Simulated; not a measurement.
# Ni3Se2Pb2, PBE: a self-consistent calculation at fixed positions

Program: an electronic-structure code (development build), plane waves with its own PAW datasets. The cell matches entry 8104159 of the Crystallography Open Database, at 1.014 times its volume per atom.

## Input

Lengths are in Å, energies in eV and positions fractional. Keys for the starting density, mixing and convergence are left out.

```yaml
crystal:
  lattice:
    - [2.821301, 4.886632, 0.0]
    - [-2.821301, 4.886632, 0.0]
    - [0.0, -3.257755, 4.783961]
  atoms:
    - { symbol: Ni, position: [0.0, 0.0, 0.5], spin: 2.0 }
    - { symbol: Ni, position: [0.5, 0.0, 0.5], spin: 2.0 }
    - { symbol: Ni, position: [0.0, 0.5, 0.5], spin: 2.0 }
    - { symbol: Se, position: [0.2809, 0.2809, 0.8427] }
    - { symbol: Se, position: [0.7191, 0.7191, 0.1573] }
    - { symbol: Pb, position: [0.5, 0.5, 0.5] }
    - { symbol: Pb, position: [0.0, 0.0, 0.0] }
kpoints:
  mp_grid: { grid: [4, 4, 4], shift: [0.0, 0.0, 0.5] }
magnetization:
  spin_polarized: true
scf:
  occupations: { method: fermi_dirac, width: 0.0682 }
hamiltonian:
  pseudopotentials: { kind: paw }
  xc: pbe
basis:
  ecutwfc: 420
```

## Result

- Free energy: -52271.8378 eV per cell, -7467.4054 eV per atom (its zero depends on the PAW datasets)
- Energy extrapolated to zero smearing: -52271.8091 eV per cell
- Valence electrons: 114
- k-points at the start of the run: 10
- Spin: collinear, with every site's spin moment under 0.01 μB

Electrons near each atom are the smooth valence density's integral over a sphere (radii in Å: Ni 1.38, Se 1.40, Pb 1.40). The spheres may overlap, only waves up to 11 Å⁻¹ are summed, and the values aren't ionic charges.

| Atom | Electrons |
|---|---|
| Ni 1 | 17.71 |
| Ni 2 | 17.71 |
| Ni 3 | 17.71 |
| Se 4 | 15.18 |
| Se 5 | 15.18 |
| Pb 6 | 11.98 |
| Pb 7 | 11.93 |

Long-wave Fourier components of the smooth valence density, as its integral over the cell times exp(-iG·r), in electrons:

| h k l | d, Å | Re | Im |
|---|---|---|---|
| 0 0 1 | 4.784 | -33.1 | 0.00 |
| 0 1 0 | 4.626 | 10.7 | 0.00 |
| 1 0 0 | 4.626 | 10.7 | 0.00 |
| 1 1 -1 | 4.626 | 10.7 | 0.00 |
| 0 1 -1 | 4.039 | -19.6 | 0.00 |
| 1 0 -1 | 4.039 | -19.6 | 0.00 |
| 1 1 0 | 4.039 | -19.6 | 0.00 |
| 0 1 1 | 2.892 | 16.1 | 0.00 |
| 1 0 1 | 2.892 | 16.1 | 0.00 |
| 1 1 -2 | 2.892 | 16.1 | 0.00 |
| 1 2 -1 | 2.821 | 21.5 | 0.00 |
| 1 -1 0 | 2.821 | 21.5 | 0.00 |
| 2 1 -1 | 2.821 | 21.5 | 0.00 |
| 0 1 -2 | 2.475 | -3.50 | 0.00 |

This state isn't known to be the ground state.
